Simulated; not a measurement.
# Cd6Tb2, PBE: a self-consistent calculation at fixed positions

Program: an electronic-structure code (development build), plane waves with its own PAW datasets. The cell matches entry 1524114 of the Crystallography Open Database, at 1.017 times its volume per atom.

## Input

Lengths are in Å, energies in eV and positions fractional. Keys for the starting density, mixing and convergence are left out.

```yaml
crystal:
  lattice:
    - [3.50123487, 5.51609171, 0.0]
    - [3.50123487, -5.51609171, 0.0]
    - [0.0, 0.0, -4.87849788]
  atoms:
    - { symbol: Cd, position: [0.3079, 0.1179, 0.75] }
    - { symbol: Cd, position: [0.6921, 0.8821, 0.25] }
    - { symbol: Cd, position: [0.1179, 0.3079, 0.25] }
    - { symbol: Cd, position: [0.8821, 0.6921, 0.75] }
    - { symbol: Cd, position: [0.8249, 0.1751, 0.75] }
    - { symbol: Cd, position: [0.1751, 0.8249, 0.25] }
    - { symbol: Tb, position: [0.3679, 0.6321, 0.75], spin: 6.0 }
    - { symbol: Tb, position: [0.6321, 0.3679, 0.25], spin: 6.0 }
kpoints:
  mp_grid: { grid: [3, 3, 4], shift: [0.5, 0.5, 0.0] }
magnetization:
  spin_polarized: true
scf:
  occupations: { method: cold, width: 0.0137 }
hamiltonian:
  pseudopotentials: { kind: paw }
  xc: pbe
basis:
  ecutwfc: 420
```

## Result

- Free energy: -69416.3316 eV per cell, -8677.0414 eV per atom (its zero depends on the PAW datasets)
- Energy extrapolated to zero smearing: -69416.3317 eV per cell
- Valence electrons: 158
- k-points at the start of the run: 19 (the crystal's symmetry wasn't imposed)
- Spin: collinear
- Total spin moment of the cell: about 11.8 μB

Electrons near each atom are the smooth valence density's integral over a sphere (radii in Å: Cd 1.40, Tb 1.40). The spheres may overlap, only waves up to 11 Å⁻¹ are summed, and the values aren't ionic charges. The spin moments are the program's own, from other spheres that don't overlap.

| Atom | Electrons | Spin moment, μB |
|---|---|---|
| Cd 1 | 18.81 | 0.00 |
| Cd 2 | 18.81 | 0.00 |
| Cd 3 | 18.81 | -0.01 |
| Cd 4 | 18.81 | -0.01 |
| Cd 5 | 18.77 | 0.00 |
| Cd 6 | 18.77 | 0.00 |
| Tb 7 | 16.72 | 5.84 |
| Tb 8 | 16.72 | 5.84 |

Long-wave Fourier components of the smooth valence density, as its integral over the cell times exp(-iG·r), in electrons:

| h k l | d, Å | Re | Im |
|---|---|---|---|
| 0 1 0 | 5.912 | 7.84 | 0.00 |
| 1 0 0 | 5.912 | 7.84 | 0.00 |
| 1 -1 0 | 5.516 | 2.37 | 0.00 |
| 0 1 1 | 3.763 | -0.36 | 0.00 |
| 0 1 -1 | 3.763 | 0.36 | 0.00 |
| 1 0 1 | 3.763 | 0.36 | 0.00 |
| 1 0 -1 | 3.763 | -0.36 | 0.00 |
| 1 -1 1 | 3.654 | 5.65 | 0.00 |
| 1 -1 -1 | 3.654 | -5.65 | 0.00 |
| 1 1 0 | 3.501 | 2.32 | 0.00 |
| 1 -2 0 | 3.256 | -11.5 | 0.00 |
| 2 -1 0 | 3.256 | -11.6 | 0.00 |
| 0 2 0 | 2.956 | -35.2 | 0.00 |
| 2 0 0 | 2.956 | -35.2 | 0.00 |

This state isn't known to be the ground state. An open f shell has many self-consistent states, and a run often ends in a higher one.
